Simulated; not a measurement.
# Hg2Y6, r2SCAN: a self-consistent calculation at fixed positions

Program: an electronic-structure code (development build), plane waves with its own PAW datasets. The cell is a known structure type with other elements put in, then strained and with its atoms displaced. It was generated, and needn't be a real material.

## Input

Lengths are in Å, energies in eV and positions fractional. Keys for the starting density, mixing and convergence are left out.

```yaml
crystal:
  lattice:
    - [6.293761, 0.011788, -0.001815]
    - [0.011788, 6.289491, 0.026177]
    - [-0.001815, 0.026177, 6.266667]
  atoms:
    - { symbol: Hg, position: [0.015636, 0.971958, 0.003819] }
    - { symbol: Hg, position: [0.527584, 0.537136, 0.445091] }
    - { symbol: "Y", position: [0.25391, 0.997248, 0.512154] }
    - { symbol: "Y", position: [0.492147, 0.771554, 0.00135] }
    - { symbol: "Y", position: [0.768671, 0.973961, 0.526111] }
    - { symbol: "Y", position: [0.514493, 0.25321, 0.992786] }
    - { symbol: "Y", position: [0.993945, 0.480339, 0.756107] }
    - { symbol: "Y", position: [0.014297, 0.505186, 0.278489] }
kpoints:
  mp_grid: { grid: [3, 3, 3], shift: [0.0, 0.5, 0.0] }
magnetization:
  spin_polarized: false
scf:
  occupations: { method: fermi_dirac, width: 0.0525 }
  lower_state_search: "off"
hamiltonian:
  pseudopotentials: { kind: paw }
  xc: r2scan
basis:
  ecutwfc: 500
```

## Result

- Free energy: -50814.8284 eV per cell, -6351.8536 eV per atom (its zero depends on the PAW datasets)
- Energy extrapolated to zero smearing: -50814.7903 eV per cell
- Valence electrons: 106
- k-points at the start of the run: 14
- Spin: not polarised

Electrons near each atom are the smooth valence density's integral over a sphere (radii in Å: Hg 1.40, Y 1.40). The spheres may overlap, only waves up to 11 Å⁻¹ are summed, and the values aren't ionic charges.

| Atom | Electrons |
|---|---|
| Hg 1 | 18.59 |
| Hg 2 | 18.61 |
| Y 3 | 8.79 |
| Y 4 | 8.81 |
| Y 5 | 8.81 |
| Y 6 | 8.78 |
| Y 7 | 8.80 |
| Y 8 | 8.81 |

Long-wave Fourier components of the smooth valence density, as its integral over the cell times exp(-iG·r), in electrons:

| h k l | d, Å | Re | Im |
|---|---|---|---|
| 1 0 0 | 6.294 | 1.04 | 1.18 |
| 0 1 0 | 6.289 | 1.21 | 8.01 |
| 0 0 1 | 6.266 | -0.10 | -3.85 |
| 0 1 1 | 4.458 | 20.3 | 4.48 |
| 1 1 0 | 4.457 | 15.7 | -5.40 |
| 1 0 -1 | 4.442 | 14.9 | -8.53 |
| 1 -1 0 | 4.440 | 16.4 | -2.71 |
| 1 0 1 | 4.439 | 13.5 | 1.32 |
| 0 1 -1 | 4.421 | 15.0 | -8.72 |
| 1 1 1 | 3.642 | 2.26 | 1.40 |
| 1 -1 -1 | 3.634 | -1.69 | 0.53 |
| 1 1 -1 | 3.623 | 4.29 | 11.2 |
| 1 -1 1 | 3.612 | -2.00 | -9.54 |
| 2 0 0 | 3.147 | 36.1 | -6.47 |

This state isn't known to be the ground state.
